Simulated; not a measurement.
# Cr4Br4O4, PBE +U: a self-consistent calculation at fixed positions

Program: an electronic-structure code (development build), plane waves with its own PAW datasets. The cell is a known structure type with other elements put in, at an estimated volume. It was generated, and needn't be a real material.

## Input

Lengths are in Å, energies in eV and positions fractional. Keys for the starting density, mixing and convergence are left out.

```yaml
crystal:
  lattice:
    - [3.93178894, 0.0, 3.4345948]
    - [0.0, 8.23491331, 0.0]
    - [3.93178894, 0.0, -3.4345948]
  atoms:
    - { symbol: Cr, position: [0.0, 0.11568, 0.25] }
    - { symbol: Cr, position: [0.5, 0.11568, 0.75] }
    - { symbol: Cr, position: [0.0, 0.88432, 0.75] }
    - { symbol: Cr, position: [0.5, 0.88432, 0.25] }
    - { symbol: Br, position: [0.25, 0.33003, 0.0] }
    - { symbol: Br, position: [0.75, 0.33003, 0.5] }
    - { symbol: Br, position: [0.25, 0.66997, 0.5] }
    - { symbol: Br, position: [0.75, 0.66997, 0.0] }
    - { symbol: O, position: [0.25, 0.95168, 0.0] }
    - { symbol: O, position: [0.75, 0.95168, 0.5] }
    - { symbol: O, position: [0.25, 0.04832, 0.5] }
    - { symbol: O, position: [0.75, 0.04832, 0.0] }
kpoints:
  mp_grid: { grid: [4, 3, 4], shift: [0.0, 0.5, 0.0] }
magnetization:
  spin_polarized: true
scf:
  occupations: { method: fermi_dirac }
hamiltonian:
  pseudopotentials: { kind: paw }
  xc: pbe
  hubbard:
    projectors: all-electron-ortho-atomic
    sites: [{ species: Cr, l: d, u_eff: 3.01 }]
basis:
  ecutwfc: 420
```

## Result

- Free energy: -26912.8389 eV per cell, -2242.7366 eV per atom (its zero depends on the PAW datasets)
- Energy extrapolated to zero smearing: -26912.8380 eV per cell
- Valence electrons: 108
- k-points at the start of the run: 14
- Spin: collinear
- Total spin moment of the cell: about 12.0 μB

Electrons near each atom are the smooth valence density's integral over a sphere (radii in Å: Cr 1.40, Br 1.40, O 0.95). The spheres may overlap, only waves up to 11 Å⁻¹ are summed, and the values aren't ionic charges. The spin moments are the program's own, from other spheres that don't overlap.

| Atom | Electrons | Spin moment, μB |
|---|---|---|
| Cr 1 | 13.32 | 2.60 |
| Cr 2 | 13.32 | 2.60 |
| Cr 3 | 13.32 | 2.60 |
| Cr 4 | 13.32 | 2.60 |
| Br 5 | 6.15 | -0.06 |
| Br 6 | 6.15 | -0.06 |
| Br 7 | 6.15 | -0.06 |
| Br 8 | 6.15 | -0.06 |
| O 9 | 5.66 | -0.11 |
| O 10 | 5.66 | -0.11 |
| O 11 | 5.66 | -0.11 |
| O 12 | 5.66 | -0.11 |

Long-wave Fourier components of the smooth valence density, as its integral over the cell times exp(-iG·r), in electrons:

| h k l | d, Å | Re | Im |
|---|---|---|---|
| 0 1 0 | 8.235 | 49.0 | 0.00 |
| 0 2 0 | 4.117 | 12.5 | 0.00 |
| 1 1 1 | 3.548 | -34.0 | 0.00 |
| 1 -1 1 | 3.548 | 34.0 | 0.00 |
| 1 1 -1 | 3.170 | 19.8 | 0.00 |
| 1 -1 -1 | 3.170 | -19.8 | 0.00 |
| 1 2 1 | 2.844 | -17.2 | 0.00 |
| 1 -2 1 | 2.844 | 17.2 | 0.00 |
| 0 3 0 | 2.745 | -0.16 | 0.00 |
| 1 2 -1 | 2.638 | 50.3 | 0.00 |
| 1 -2 -1 | 2.638 | -50.3 | 0.00 |
| 0 0 2 | 2.587 | -9.15 | 0.00 |
| 2 0 0 | 2.587 | 9.15 | 0.00 |
| 0 1 2 | 2.468 | -12.8 | 0.00 |

This state isn't known to be the ground state.
